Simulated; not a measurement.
# CuSiP2O7, r2SCAN +U: a self-consistent calculation at fixed positions

Program: an electronic-structure code (development build), plane waves with its own PAW datasets. The cell is a crystal's, with a point defect. It was generated, and needn't be a real material.

## Input

Lengths are in Å, energies in eV and positions fractional. Keys for the starting density, mixing and convergence are left out.

```yaml
crystal:
  lattice:
    - [1.813784, -4.181002, -0.030985]
    - [2.526264, 2.020947, 3.966113]
    - [-2.413918, -1.922548, 3.859921]
  atoms:
    - { symbol: Cu, position: [0.718744, 0.923097, 0.510445] }
    - { symbol: Si, position: [0.71815, 0.283685, 0.90492] }
    - { symbol: P, position: [0.310977, 0.405405, 0.427621] }
    - { symbol: P, position: [0.139697, 0.797529, 0.023725] }
    - { symbol: O, position: [0.989681, 0.245457, 0.601607] }
    - { symbol: O, position: [0.48223, 0.277923, 0.260663] }
    - { symbol: O, position: [0.486733, 0.543439, 0.585921] }
    - { symbol: O, position: [0.22787, 0.518915, 0.140603] }
    - { symbol: O, position: [0.455391, 0.987032, 0.858284] }
    - { symbol: O, position: [0.957643, 0.647742, 0.876469] }
    - { symbol: O, position: [0.936819, 0.97728, 0.133396] }
kpoints:
  mp_grid: { grid: [4, 4, 4], shift: [0.0, 0.5, 0.0] }
magnetization:
  spin_polarized: false
scf:
  occupations: { method: fermi_dirac }
  lower_state_search: "off"
hamiltonian:
  pseudopotentials: { kind: paw }
  xc: r2scan
  hubbard:
    projectors: all-electron-ortho-atomic
    sites: [{ species: Cu, l: d, u_eff: 5.54 }]
basis:
  ecutwfc: 500
```

## Result

- Free energy: -12764.2396 eV per cell, -1160.3854 eV per atom (its zero depends on the PAW datasets)
- Energy extrapolated to zero smearing: -12764.2055 eV per cell
- Valence electrons: 75
- k-points at the start of the run: 32
- Spin: not polarised

Electrons near each atom are the smooth valence density's integral over a sphere (radii in Å: Cu 1.40, Si 1.40, P 1.39, O 0.95). The spheres may overlap, only waves up to 11 Å⁻¹ are summed, and the values aren't ionic charges.

| Atom | Electrons |
|---|---|
| Cu 1 | 18.99 |
| Si 2 | 4.07 |
| P 3 | 11.27 |
| P 4 | 10.14 |
| O 5 | 5.99 |
| O 6 | 6.19 |
| O 7 | 6.08 |
| O 8 | 6.18 |
| O 9 | 5.97 |
| O 10 | 6.12 |
| O 11 | 5.95 |

Eigenvalues of the Hubbard occupation matrices (for one spin):

- Cu 1 3d: 0.98 0.99 0.99 0.99 1.00

Long-wave Fourier components of the smooth valence density, as its integral over the cell times exp(-iG·r), in electrons:

| h k l | d, Å | Re | Im |
|---|---|---|---|
| 0 1 0 | 4.890 | 9.08 | 3.88 |
| 0 0 1 | 4.733 | -9.92 | 0.97 |
| 1 0 0 | 4.399 | -2.49 | 9.63 |
| 0 1 1 | 3.911 | -11.5 | 3.91 |
| 1 -1 0 | 3.680 | 6.68 | 16.3 |
| 1 0 1 | 3.603 | 3.92 | -14.8 |
| 0 1 -1 | 3.049 | -2.26 | -0.31 |
| 1 1 0 | 2.973 | -6.23 | 20.6 |
| 1 0 -1 | 2.941 | 12.8 | -15.8 |
| 1 -1 -1 | 2.928 | -11.2 | -14.1 |
| 1 1 1 | 2.918 | 16.3 | -9.20 |
| 1 -1 1 | 2.883 | -12.2 | -27.1 |
| 0 2 0 | 2.445 | 12.8 | 8.63 |
| 0 2 1 | 2.427 | 2.39 | -11.6 |

This state isn't known to be the ground state.
